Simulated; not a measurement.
# SrCd, a composed functional: a self-consistent calculation at fixed positions

Program: an electronic-structure code (development build), plane waves with its own PAW datasets. The cell matches entry 2310286 of the Crystallography Open Database, at 1.006 times its volume per atom.

## Input

Lengths are in Å, energies in eV and positions fractional. Keys for the starting density, mixing and convergence are left out.

```yaml
crystal:
  lattice:
    - [4.01132094, 0.0, 0.0]
    - [0.0, 4.01132094, 0.0]
    - [0.0, 0.0, 4.01132094]
  atoms:
    - { symbol: Sr, position: [0.5, 0.5, 0.5] }
    - { symbol: Cd, position: [0.0, 0.0, 0.0] }
kpoints:
  mp_grid: { grid: [5, 5, 5], shift: [0.0, 0.0, 0.0] }
magnetization:
  spin_polarized: false
scf:
  occupations: { method: fermi_dirac }
  lower_state_search: "off"
hamiltonian:
  pseudopotentials: { kind: paw }
  xc: { exchange: r2scan, correlation: pbesol }
basis:
  ecutwfc: 500
```

## Result

- Free energy: -11839.3958 eV per cell, -5919.6979 eV per atom (its zero depends on the PAW datasets)
- Energy extrapolated to zero smearing: -11839.3726 eV per cell
- Valence electrons: 30
- k-points at the start of the run: 10
- Spin: not polarised

Electrons near each atom are the smooth valence density's integral over a sphere (radii in Å: Sr 1.40, Cd 1.40). The spheres may overlap, only waves up to 11 Å⁻¹ are summed, and the values aren't ionic charges.

| Atom | Electrons |
|---|---|
| Sr 1 | 8.02 |
| Cd 2 | 18.73 |

Long-wave Fourier components of the smooth valence density, as its integral over the cell times exp(-iG·r), in electrons:

| h k l | d, Å | Re | Im |
|---|---|---|---|
| 0 0 1 | 4.011 | 9.76 | 0.00 |
| 0 1 0 | 4.011 | 9.76 | 0.00 |
| 1 0 0 | 4.011 | 9.76 | 0.00 |
| 0 1 1 | 2.836 | 17.2 | 0.00 |
| 0 1 -1 | 2.836 | 17.2 | 0.00 |
| 1 0 1 | 2.836 | 17.2 | 0.00 |
| 1 0 -1 | 2.836 | 17.2 | 0.00 |
| 1 1 0 | 2.836 | 17.2 | 0.00 |
| 1 -1 0 | 2.836 | 17.2 | 0.00 |
| 1 1 1 | 2.316 | 7.53 | 0.00 |
| 1 1 -1 | 2.316 | 7.53 | 0.00 |
| 1 -1 1 | 2.316 | 7.53 | 0.00 |
| 1 -1 -1 | 2.316 | 7.53 | 0.00 |
| 0 0 2 | 2.006 | 11.6 | 0.00 |

This state isn't known to be the ground state.
